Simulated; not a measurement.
# Ta5Sb4, BLYP: a self-consistent calculation at fixed positions

Program: an electronic-structure code (development build), plane waves with its own PAW datasets. The cell matches entry 2008329 of the Crystallography Open Database, at 1.029 times its volume per atom.

## Input

Lengths are in Å, energies in eV and positions fractional. Keys for the starting density, mixing and convergence are left out.

```yaml
crystal:
  lattice:
    - [0.0, 0.0, 3.57645]
    - [5.166897, -5.166897, 1.788225]
    - [5.166897, 5.166897, -1.788225]
  atoms:
    - { symbol: Ta, position: [0.0, 0.0, 0.0] }
    - { symbol: Ta, position: [0.31212, 0.05866, 0.6829] }
    - { symbol: Ta, position: [0.37078, 0.3171, 0.05866] }
    - { symbol: Ta, position: [0.68788, 0.94134, 0.3171] }
    - { symbol: Ta, position: [0.62922, 0.6829, 0.94134] }
    - { symbol: Sb, position: [0.05161, 0.24427, 0.34749] }
    - { symbol: Sb, position: [0.29588, 0.65251, 0.24427] }
    - { symbol: Sb, position: [0.94839, 0.75573, 0.65251] }
    - { symbol: Sb, position: [0.70412, 0.34749, 0.75573] }
kpoints:
  mp_grid: { grid: [5, 3, 3], shift: [0.5, 0.5, 0.5] }
magnetization:
  spin_polarized: false
scf:
  occupations: { method: fermi_dirac }
  lower_state_search: "off"
hamiltonian:
  pseudopotentials: { kind: paw }
  xc: blyp
basis:
  ecutwfc: 420
```

## Result

- Free energy: -75785.6385 eV per cell, -8420.6265 eV per atom (its zero depends on the PAW datasets)
- Energy extrapolated to zero smearing: -75785.5716 eV per cell
- Valence electrons: 125
- k-points at the start of the run: 23
- Spin: not polarised

Electrons near each atom are the smooth valence density's integral over a sphere (radii in Å: Ta 1.40, Sb 1.40). The spheres may overlap, only waves up to 11 Å⁻¹ are summed, and the values aren't ionic charges.

| Atom | Electrons |
|---|---|
| Ta 1 | 11.26 |
| Ta 2 | 11.23 |
| Ta 3 | 11.23 |
| Ta 4 | 11.23 |
| Ta 5 | 11.23 |
| Sb 6 | 13.39 |
| Sb 7 | 13.39 |
| Sb 8 | 13.39 |
| Sb 9 | 13.39 |

Long-wave Fourier components of the smooth valence density, as its integral over the cell times exp(-iG·r), in electrons:

| h k l | d, Å | Re | Im |
|---|---|---|---|
| 0 0 1 | 7.307 | 8.91 | 0.00 |
| 0 1 0 | 7.307 | 8.91 | 0.00 |
| 0 1 1 | 5.167 | -6.29 | 0.00 |
| 0 1 -1 | 5.167 | -6.29 | 0.00 |
| 0 0 2 | 3.654 | -18.2 | 0.00 |
| 0 2 0 | 3.654 | -18.2 | 0.00 |
| 1 0 0 | 3.380 | 4.37 | 0.00 |
| 1 0 -1 | 3.380 | 4.38 | 0.00 |
| 1 1 0 | 3.380 | 4.38 | 0.00 |
| 1 1 -1 | 3.380 | 4.38 | 0.00 |
| 0 1 2 | 3.268 | 10.9 | 0.00 |
| 0 1 -2 | 3.268 | -1.63 | 0.00 |
| 0 2 1 | 3.268 | -1.63 | 0.00 |
| 0 2 -1 | 3.268 | 10.9 | 0.00 |

This state isn't known to be the ground state.
